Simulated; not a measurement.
# Nb6Pb2, PBE: a self-consistent calculation at fixed positions

Program: an electronic-structure code (development build), plane waves with its own PAW datasets. The cell matches entry 1522362 of the Crystallography Open Database, at 0.957 times its volume per atom.

## Input

Lengths are in Å, energies in eV and positions fractional. Keys for the starting density, mixing and convergence are left out.

```yaml
crystal:
  lattice:
    - [5.241195, 0.0, 0.0]
    - [0.0, 5.241195, 0.0]
    - [0.0, 0.0, 5.241195]
  atoms:
    - { symbol: Nb, position: [0.25, 0.0, 0.5] }
    - { symbol: Nb, position: [0.5, 0.75, 0.0] }
    - { symbol: Nb, position: [0.75, 0.0, 0.5] }
    - { symbol: Nb, position: [0.5, 0.25, 0.0] }
    - { symbol: Nb, position: [0.0, 0.5, 0.75] }
    - { symbol: Nb, position: [0.0, 0.5, 0.25] }
    - { symbol: Pb, position: [0.0, 0.0, 0.0] }
    - { symbol: Pb, position: [0.5, 0.5, 0.5] }
kpoints:
  mp_grid: { grid: [4, 4, 4], shift: [0.0, 0.0, 0.0] }
magnetization:
  spin_polarized: false
scf:
  occupations: { method: fermi_dirac }
  lower_state_search: "off"
hamiltonian:
  pseudopotentials: { kind: paw }
  xc: pbe
basis:
  ecutwfc: 420
```

## Result

- Free energy: -51125.3931 eV per cell, -6390.6741 eV per atom (its zero depends on the PAW datasets)
- Energy extrapolated to zero smearing: -51125.2510 eV per cell
- Valence electrons: 106
- k-points at the start of the run: 10
- Spin: not polarised

Electrons near each atom are the smooth valence density's integral over a sphere (radii in Å: Nb 1.40, Pb 1.40). The spheres may overlap, only waves up to 11 Å⁻¹ are summed, and the values aren't ionic charges.

| Atom | Electrons |
|---|---|
| Nb 1 | 11.54 |
| Nb 2 | 11.54 |
| Nb 3 | 11.54 |
| Nb 4 | 11.54 |
| Nb 5 | 11.54 |
| Nb 6 | 11.54 |
| Pb 7 | 12.51 |
| Pb 8 | 12.51 |

Long-wave Fourier components of the smooth valence density, as its integral over the cell times exp(-iG·r), in electrons:

| h k l | d, Å | Re | Im |
|---|---|---|---|
| 0 1 1 | 3.706 | 1.40 | 0.00 |
| 0 1 -1 | 3.706 | 1.40 | 0.00 |
| 1 0 1 | 3.706 | 1.40 | 0.00 |
| 1 0 -1 | 3.706 | 1.40 | 0.00 |
| 1 1 0 | 3.706 | 1.40 | 0.00 |
| 1 -1 0 | 3.706 | 1.40 | 0.00 |
| 0 0 2 | 2.621 | 24.3 | 0.00 |
| 0 2 0 | 2.621 | 24.3 | 0.00 |
| 2 0 0 | 2.621 | 24.3 | 0.00 |
| 0 1 2 | 2.344 | 19.4 | 0.00 |
| 0 1 -2 | 2.344 | 19.4 | 0.00 |
| 0 2 1 | 2.344 | -19.4 | 0.00 |
| 0 2 -1 | 2.344 | -19.4 | 0.00 |
| 1 0 2 | 2.344 | -19.4 | 0.00 |

This state isn't known to be the ground state.
